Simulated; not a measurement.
# Pd4Cl, r2SCAN: a self-consistent calculation at fixed positions

Program: an electronic-structure code (development build), plane waves with its own PAW datasets. The cell is a known structure type with other elements put in, at an estimated volume. It was generated, and needn't be a real material.

## Input

Lengths are in Å, energies in eV and positions fractional. Keys for the starting density, mixing and convergence are left out.

```yaml
crystal:
  lattice:
    - [0.0, 0.0, 3.964758]
    - [3.197026, -3.197026, 1.982379]
    - [3.197026, 3.197026, -1.982379]
  atoms:
    - { symbol: Pd, position: [0.4, 0.8, 0.6] }
    - { symbol: Pd, position: [0.2, 0.4, 0.8] }
    - { symbol: Pd, position: [0.6, 0.2, 0.4] }
    - { symbol: Pd, position: [0.8, 0.6, 0.2] }
    - { symbol: Cl, position: [0.0, 0.0, 0.0] }
kpoints:
  mp_grid: { grid: [5, 4, 4], shift: [0.5, 0.0, 0.0] }
magnetization:
  spin_polarized: false
scf:
  occupations: { method: fermi_dirac }
  lower_state_search: "off"
hamiltonian:
  pseudopotentials: { kind: paw }
  xc: r2scan
basis:
  ecutwfc: 500
```

## Result

- Free energy: -29025.3686 eV per cell, -5805.0737 eV per atom (its zero depends on the PAW datasets)
- Energy extrapolated to zero smearing: -29025.2301 eV per cell
- Valence electrons: 79
- k-points at the start of the run: 42
- Spin: not polarised

Electrons near each atom are the smooth valence density's integral over a sphere (radii in Å: Pd 1.40, Cl 1.28). The spheres may overlap, only waves up to 11 Å⁻¹ are summed, and the values aren't ionic charges.

| Atom | Electrons |
|---|---|
| Pd 1 | 17.20 |
| Pd 2 | 17.20 |
| Pd 3 | 17.20 |
| Pd 4 | 17.20 |
| Cl 5 | 6.19 |

Long-wave Fourier components of the smooth valence density, as its integral over the cell times exp(-iG·r), in electrons:

| h k l | d, Å | Re | Im |
|---|---|---|---|
| 0 0 1 | 4.521 | -9.68 | 0.00 |
| 0 1 0 | 4.521 | -9.68 | 0.00 |
| 1 0 0 | 3.370 | -8.69 | 0.00 |
| 1 0 -1 | 3.370 | -8.69 | 0.00 |
| 1 1 0 | 3.370 | -8.69 | 0.00 |
| 1 1 -1 | 3.370 | -8.69 | 0.00 |
| 0 1 1 | 3.197 | -8.45 | 0.00 |
| 0 1 -1 | 3.197 | -8.45 | 0.00 |
| 1 0 1 | 2.319 | 38.4 | 0.00 |
| 1 0 -2 | 2.319 | -6.91 | 0.00 |
| 1 1 1 | 2.319 | -6.91 | 0.00 |
| 1 1 -2 | 2.319 | 38.4 | 0.00 |
| 1 2 0 | 2.319 | 38.4 | 0.00 |
| 1 2 -1 | 2.319 | -6.91 | 0.00 |

This state isn't known to be the ground state.
